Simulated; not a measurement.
# Si4Co2Tb2, PBE: a self-consistent calculation at fixed positions

Program: an electronic-structure code (development build), plane waves with its own PAW datasets. The cell is strained, with displaced atoms. It was generated, and needn't be a real material.

## Input

Lengths are in Å, energies in eV and positions fractional. Keys for the starting density, mixing and convergence are left out.

```yaml
crystal:
  lattice:
    - [3.886853, 0.028055, -0.002259]
    - [1.886724, -7.851279, -0.083182]
    - [0.002225, -0.039973, -3.9105]
  atoms:
    - { symbol: Si, position: [0.760816, 0.500256, 0.76586] }
    - { symbol: Si, position: [0.247922, 0.509558, 0.250212] }
    - { symbol: Co, position: [0.332387, 0.342835, 0.757725] }
    - { symbol: Co, position: [0.669485, 0.645371, 0.251592] }
    - { symbol: Tb, position: [0.094796, 0.792673, 0.738469] }
    - { symbol: Tb, position: [0.902708, 0.21087, 0.241388] }
    - { symbol: Si, position: [0.453079, 0.101232, 0.736722] }
    - { symbol: Si, position: [0.5498, 0.898974, 0.240847] }
kpoints:
  mp_grid: { grid: [5, 3, 5], shift: [0.5, 0.0, 0.0] }
magnetization:
  spin_polarized: false
scf:
  occupations: { method: fermi_dirac }
  lower_state_search: "off"
hamiltonian:
  pseudopotentials: { kind: paw }
  xc: pbe
basis:
  ecutwfc: 420
```

## Result

- Free energy: -32677.4087 eV per cell, -4084.6761 eV per atom (its zero depends on the PAW datasets)
- Energy extrapolated to zero smearing: -32676.6153 eV per cell
- Valence electrons: 88
- k-points at the start of the run: 38
- Spin: not polarised

Electrons near each atom are the smooth valence density's integral over a sphere (radii in Å: Si 1.40, Co 1.39, Tb 1.40). The spheres may overlap, only waves up to 11 Å⁻¹ are summed, and the values aren't ionic charges.

| Atom | Electrons |
|---|---|
| Si 1 | 3.88 |
| Si 2 | 3.92 |
| Co 3 | 17.65 |
| Co 4 | 17.75 |
| Tb 5 | 17.04 |
| Tb 6 | 17.02 |
| Si 7 | 4.18 |
| Si 8 | 3.95 |

Long-wave Fourier components of the smooth valence density, as its integral over the cell times exp(-iG·r), in electrons:

| h k l | d, Å | Re | Im |
|---|---|---|---|
| 0 1 0 | 7.863 | -11.3 | -0.59 |
| 0 2 0 | 3.932 | -28.6 | -0.40 |
| 0 0 1 | 3.910 | 0.44 | -0.05 |
| 1 0 0 | 3.786 | 5.34 | 0.29 |
| 1 1 0 | 3.760 | 5.22 | -0.41 |
| 0 1 1 | 3.530 | -1.44 | -1.00 |
| 0 1 -1 | 3.473 | 0.27 | -3.22 |
| 1 -1 0 | 3.144 | 16.0 | -1.27 |
| 1 2 0 | 3.101 | 13.5 | 1.93 |
| 0 2 1 | 2.801 | -32.1 | -1.38 |
| 0 2 -1 | 2.744 | 31.9 | 1.57 |
| 1 0 -1 | 2.725 | -32.3 | 0.27 |
| 1 1 1 | 2.719 | -34.9 | -1.13 |
| 1 0 1 | 2.715 | 31.5 | 0.29 |

This state isn't known to be the ground state.
